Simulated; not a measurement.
# YI, PBE: a self-consistent calculation at fixed positions

Program: an electronic-structure code (development build), plane waves with its own PAW datasets. The cell is a known structure type with other elements put in, then strained and with its atoms displaced. It was generated, and needn't be a real material.

## Input

Lengths are in Å, energies in eV and positions fractional. Keys for the starting density, mixing and convergence are left out.

```yaml
crystal:
  lattice:
    - [3.976294, 0.013324, 0.012404]
    - [0.013324, 3.900956, -0.045785]
    - [0.012404, -0.045785, 3.885947]
  atoms:
    - { symbol: "Y", position: [0.993362, 0.881732, 0.932813] }
    - { symbol: I, position: [0.496341, 0.524343, 0.560824] }
kpoints:
  mp_grid: { grid: [5, 5, 5], shift: [0.0, 0.0, 0.0] }
magnetization:
  spin_polarized: false
scf:
  occupations: { method: fermi_dirac }
  lower_state_search: "off"
hamiltonian:
  pseudopotentials: { kind: paw }
  xc: pbe
basis:
  ecutwfc: 420
```

## Result

- Free energy: -11362.1492 eV per cell, -5681.0746 eV per atom (its zero depends on the PAW datasets)
- Energy extrapolated to zero smearing: -11362.1264 eV per cell
- Valence electrons: 28
- k-points at the start of the run: 63
- Spin: not polarised

Electrons near each atom are the smooth valence density's integral over a sphere (radii in Å: Y 1.40, I 1.40). The spheres may overlap, only waves up to 11 Å⁻¹ are summed, and the values aren't ionic charges.

| Atom | Electrons |
|---|---|
| Y 1 | 8.99 |
| I 2 | 15.20 |

Long-wave Fourier components of the smooth valence density, as its integral over the cell times exp(-iG·r), in electrons:

| h k l | d, Å | Re | Im |
|---|---|---|---|
| 1 0 0 | 3.976 | -5.40 | 0.01 |
| 0 1 0 | 3.900 | -7.09 | 6.50 |
| 0 0 1 | 3.885 | -5.13 | 7.36 |
| 1 1 0 | 2.794 | 12.8 | 2.18 |
| 1 0 1 | 2.788 | 13.1 | -1.16 |
| 0 1 -1 | 2.785 | 13.8 | 3.67 |
| 1 -1 0 | 2.775 | 12.9 | -1.44 |
| 1 0 -1 | 2.770 | 13.0 | 1.91 |
| 0 1 1 | 2.721 | 9.67 | -0.52 |
| 1 1 -1 | 2.282 | -4.05 | -0.64 |
| 1 -1 1 | 2.281 | -4.04 | 0.58 |
| 1 1 1 | 2.255 | -5.29 | 6.89 |
| 1 -1 -1 | 2.236 | -4.80 | -6.98 |
| 2 0 0 | 1.988 | 9.31 | 0.54 |

This state isn't known to be the ground state.
